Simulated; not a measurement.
# Sc10Sn6, a composed functional: a self-consistent calculation at fixed positions

Program: an electronic-structure code (development build), plane waves with its own PAW datasets. The cell is a known structure type with other elements put in, at an estimated volume, with no exact symmetry. It was generated, and needn't be a real material.

## Input

Lengths are in Å, energies in eV and positions fractional. Keys for the starting density, mixing and convergence are left out.

```yaml
crystal:
  lattice:
    - [8.36878513, 0.10853526, 0.02202578]
    - [-4.09039824, 6.9931598, 0.04220411]
    - [0.01597279, 0.04456221, 6.07278516]
  atoms:
    - { symbol: Sc, position: [0.20277, 0.981009, 0.2593] }
    - { symbol: Sc, position: [0.212099, 0.239776, 0.768416] }
    - { symbol: Sc, position: [0.971034, 0.24031, 0.253549] }
    - { symbol: Sc, position: [0.815453, 0.039925, 0.787418] }
    - { symbol: Sc, position: [0.775771, 0.741624, 0.285462] }
    - { symbol: Sc, position: [0.044182, 0.797039, 0.766877] }
    - { symbol: Sc, position: [0.324485, 0.675692, 0.974118] }
    - { symbol: Sc, position: [0.636947, 0.348743, 0.522934] }
    - { symbol: Sc, position: [0.655096, 0.318546, 0.944128] }
    - { symbol: Sc, position: [0.305152, 0.661338, 0.521592] }
    - { symbol: Sn, position: [0.632532, 0.018689, 0.243298] }
    - { symbol: Sn, position: [0.554091, 0.567327, 0.699499] }
    - { symbol: Sn, position: [0.00709, 0.596756, 0.254361] }
    - { symbol: Sn, position: [0.444104, 0.040451, 0.723283] }
    - { symbol: Sn, position: [0.341025, 0.372082, 0.26834] }
    - { symbol: Sn, position: [0.015954, 0.399276, 0.658493] }
kpoints:
  mp_grid: { grid: [3, 3, 3], shift: [0.5, 0.0, 0.0] }
magnetization:
  spin_polarized: false
scf:
  occupations: { method: fermi_dirac, width: 0.0273 }
  lower_state_search: "off"
hamiltonian:
  pseudopotentials: { kind: paw }
  xc: { exchange: rpw86, correlation: lda }
basis:
  ecutwfc: 420
```

## Result

- Free energy: -58559.8941 eV per cell, -3659.9934 eV per atom (its zero depends on the PAW datasets)
- Energy extrapolated to zero smearing: -58559.8828 eV per cell
- Valence electrons: 194
- k-points at the start of the run: 14
- Spin: not polarised

Electrons near each atom are the smooth valence density's integral over a sphere (radii in Å: Sc 1.40, Sn 1.40). The spheres may overlap, only waves up to 11 Å⁻¹ are summed, and the values aren't ionic charges.

| Atom | Electrons |
|---|---|
| Sc 1 | 9.57 |
| Sc 2 | 9.70 |
| Sc 3 | 9.84 |
| Sc 4 | 9.59 |
| Sc 5 | 9.53 |
| Sc 6 | 9.49 |
| Sc 7 | 9.62 |
| Sc 8 | 10.01 |
| Sc 9 | 9.78 |
| Sc 10 | 9.94 |
| Sn 11 | 12.56 |
| Sn 12 | 12.69 |
| Sn 13 | 12.69 |
| Sn 14 | 12.72 |
| Sn 15 | 12.56 |
| Sn 16 | 12.81 |

Long-wave Fourier components of the smooth valence density, as the integral over the cell of the density times exp(-iG·r), in electrons:

| h k l | d, Å | Re | Im |
|---|---|---|---|
| 1 0 0 | 7.278 | -3.75 | -6.86 |
| 1 -1 0 | 7.112 | -12.7 | 3.55 |
| 0 1 0 | 7.045 | -12.5 | -10.3 |
| 0 0 1 | 6.072 | -12.7 | 4.62 |
| 1 0 1 | 4.690 | 3.63 | -9.43 |
| 1 0 -1 | 4.635 | -2.70 | 12.1 |
| 0 1 1 | 4.633 | 17.5 | -0.67 |
| 1 -1 -1 | 4.625 | -2.73 | 1.00 |
| 1 -1 1 | 4.611 | 0.15 | -0.19 |
| 0 1 -1 | 4.566 | 6.14 | 2.30 |
| 2 -1 0 | 4.183 | -4.96 | 2.33 |
| 1 1 0 | 4.142 | 2.46 | 11.5 |
| 1 -2 0 | 4.050 | -14.1 | -0.09 |
| 2 0 0 | 3.639 | 3.42 | -8.06 |

This state isn't known to be the ground state.
